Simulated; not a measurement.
# Ir4Fe2F2O6, PBE: a self-consistent calculation at fixed positions

Program: an electronic-structure code (development build), plane waves with its own PAW datasets. The cell is a known structure type with other elements put in, at an estimated volume. It was generated, and needn't be a real material.

## Input

Lengths are in Å, energies in eV and positions fractional. Keys for the starting density, mixing and convergence are left out.

```yaml
crystal:
  lattice:
    - [3.402875, 0.0, 0.0]
    - [0.0, 3.402875, 0.0]
    - [0.0, 0.0, 11.595171]
  atoms:
    - { symbol: Ir, position: [0.25, 0.25, 0.1219] }
    - { symbol: Ir, position: [0.75, 0.75, 0.8781] }
    - { symbol: Ir, position: [0.25, 0.25, 0.39498] }
    - { symbol: Ir, position: [0.75, 0.75, 0.60502] }
    - { symbol: Fe, position: [0.75, 0.75, 0.27216] }
    - { symbol: Fe, position: [0.25, 0.25, 0.72784] }
    - { symbol: F, position: [0.75, 0.75, 0.0674] }
    - { symbol: F, position: [0.25, 0.25, 0.9326] }
    - { symbol: O, position: [0.25, 0.75, 0.2461] }
    - { symbol: O, position: [0.75, 0.25, 0.2461] }
    - { symbol: O, position: [0.75, 0.25, 0.7539] }
    - { symbol: O, position: [0.25, 0.75, 0.7539] }
    - { symbol: O, position: [0.75, 0.75, 0.4188] }
    - { symbol: O, position: [0.25, 0.25, 0.5812] }
kpoints:
  mp_grid: { grid: [5, 5, 2], shift: [0.5, 0.5, 0.5] }
magnetization:
  spin_polarized: false
scf:
  occupations: { method: fermi_dirac, width: 0.0434 }
  lower_state_search: "off"
hamiltonian:
  pseudopotentials: { kind: paw }
  xc: pbe
basis:
  ecutwfc: 420
```

## Result

- Free energy: -61693.0451 eV per cell, -4406.6461 eV per atom (its zero depends on the PAW datasets)
- Energy extrapolated to zero smearing: -61692.9823 eV per cell
- Valence electrons: 150
- k-points at the start of the run: 6
- Spin: not polarised

Electrons near each atom are the smooth valence density's integral over a sphere (radii in Å: Ir 1.40, Fe 1.40, F 0.96, O 0.95). The spheres may overlap, only waves up to 11 Å⁻¹ are summed, and the values aren't ionic charges.

| Atom | Electrons |
|---|---|
| Ir 1 | 15.73 |
| Ir 2 | 15.73 |
| Ir 3 | 15.73 |
| Ir 4 | 15.73 |
| Fe 5 | 19.22 |
| Fe 6 | 19.22 |
| F 7 | 6.70 |
| F 8 | 6.70 |
| O 9 | 5.87 |
| O 10 | 5.87 |
| O 11 | 5.87 |
| O 12 | 5.87 |
| O 13 | 5.68 |
| O 14 | 5.68 |

Long-wave Fourier components of the smooth valence density, as its integral over the cell times exp(-iG·r), in electrons:

| h k l | d, Å | Re | Im |
|---|---|---|---|
| 0 0 1 | 11.595 | -3.72 | 0.00 |
| 0 0 2 | 5.798 | -26.8 | 0.00 |
| 0 0 3 | 3.865 | 5.62 | 0.00 |
| 0 1 1 | 3.265 | 4.67 | 0.00 |
| 0 1 -1 | 3.265 | -4.67 | 0.00 |
| 1 0 1 | 3.265 | 4.67 | 0.00 |
| 1 0 -1 | 3.265 | -4.67 | 0.00 |
| 0 1 2 | 2.935 | -6.09 | 0.00 |
| 0 1 -2 | 2.935 | 6.09 | 0.00 |
| 1 0 2 | 2.935 | -6.09 | 0.00 |
| 1 0 -2 | 2.935 | 6.09 | 0.00 |
| 0 0 4 | 2.899 | -5.43 | 0.00 |
| 0 1 3 | 2.554 | -29.5 | 0.00 |
| 0 1 -3 | 2.554 | 29.5 | 0.00 |

This state isn't known to be the ground state.
